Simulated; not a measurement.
# Ba2B2Cd2, a composed functional: a self-consistent calculation at fixed positions

Program: an electronic-structure code (development build), plane waves with its own PAW datasets. The cell is a known structure type with other elements put in, at an estimated volume. It was generated, and needn't be a real material.

## Input

Lengths are in Å, energies in eV and positions fractional. Keys for the starting density, mixing and convergence are left out.

```yaml
crystal:
  lattice:
    - [2.219614, 3.844481, 0.0]
    - [-2.219614, 3.844481, 0.0]
    - [0.0, 0.0, 9.798277]
  atoms:
    - { symbol: Ba, position: [0.0, 0.0, 0.0] }
    - { symbol: Ba, position: [0.0, 0.0, 0.5] }
    - { symbol: B, position: [0.3333, 0.3334, 0.25] }
    - { symbol: B, position: [0.6666, 0.6667, 0.75] }
    - { symbol: Cd, position: [0.3333, 0.3334, 0.75] }
    - { symbol: Cd, position: [0.6666, 0.6667, 0.25] }
kpoints:
  mp_grid: { grid: [5, 5, 2], shift: [0.0, 0.0, 0.5] }
magnetization:
  spin_polarized: false
scf:
  occupations: { method: fermi_dirac }
  lower_state_search: "off"
hamiltonian:
  pseudopotentials: { kind: paw }
  xc:
    exchange: { pbe: { weight: 1.0, kappa: 1.09, mu: 0.2497 } }
    correlation: pbe
basis:
  ecutwfc: 420
```

## Result

- Free energy: -28850.7223 eV per cell, -4808.4537 eV per atom (its zero depends on the PAW datasets)
- Energy extrapolated to zero smearing: -28850.6429 eV per cell
- Valence electrons: 66
- k-points at the start of the run: 9
- Spin: not polarised

Electrons near each atom are the smooth valence density's integral over a sphere (radii in Å: Ba 1.40, B 1.15, Cd 1.40). The spheres may overlap, only waves up to 11 Å⁻¹ are summed, and the values aren't ionic charges.

| Atom | Electrons |
|---|---|
| Ba 1 | 7.35 |
| Ba 2 | 7.35 |
| B 3 | 2.25 |
| B 4 | 2.25 |
| Cd 5 | 18.78 |
| Cd 6 | 18.78 |

Long-wave Fourier components of the smooth valence density, as its integral over the cell times exp(-iG·r), in electrons:

| h k l | d, Å | Re | Im |
|---|---|---|---|
| 0 0 2 | 4.899 | -26.1 | 0.00 |
| 1 0 0 | 3.845 | -7.47 | -0.01 |
| 0 1 0 | 3.845 | -7.47 | 0.01 |
| 1 1 0 | 3.845 | -7.47 | 0.00 |
| 0 1 1 | 3.579 | 22.8 | -0.01 |
| 0 1 -1 | 3.579 | -22.8 | 0.01 |
| 1 0 1 | 3.579 | 22.8 | 0.01 |
| 1 0 -1 | 3.579 | -22.8 | -0.01 |
| 1 1 1 | 3.579 | -22.8 | 0.00 |
| 1 1 -1 | 3.579 | 22.8 | 0.00 |
| 0 1 2 | 3.024 | 21.8 | 0.00 |
| 0 1 -2 | 3.024 | 21.8 | 0.00 |
| 1 0 2 | 3.024 | 21.8 | 0.00 |
| 1 0 -2 | 3.024 | 21.8 | 0.00 |

This state isn't known to be the ground state.
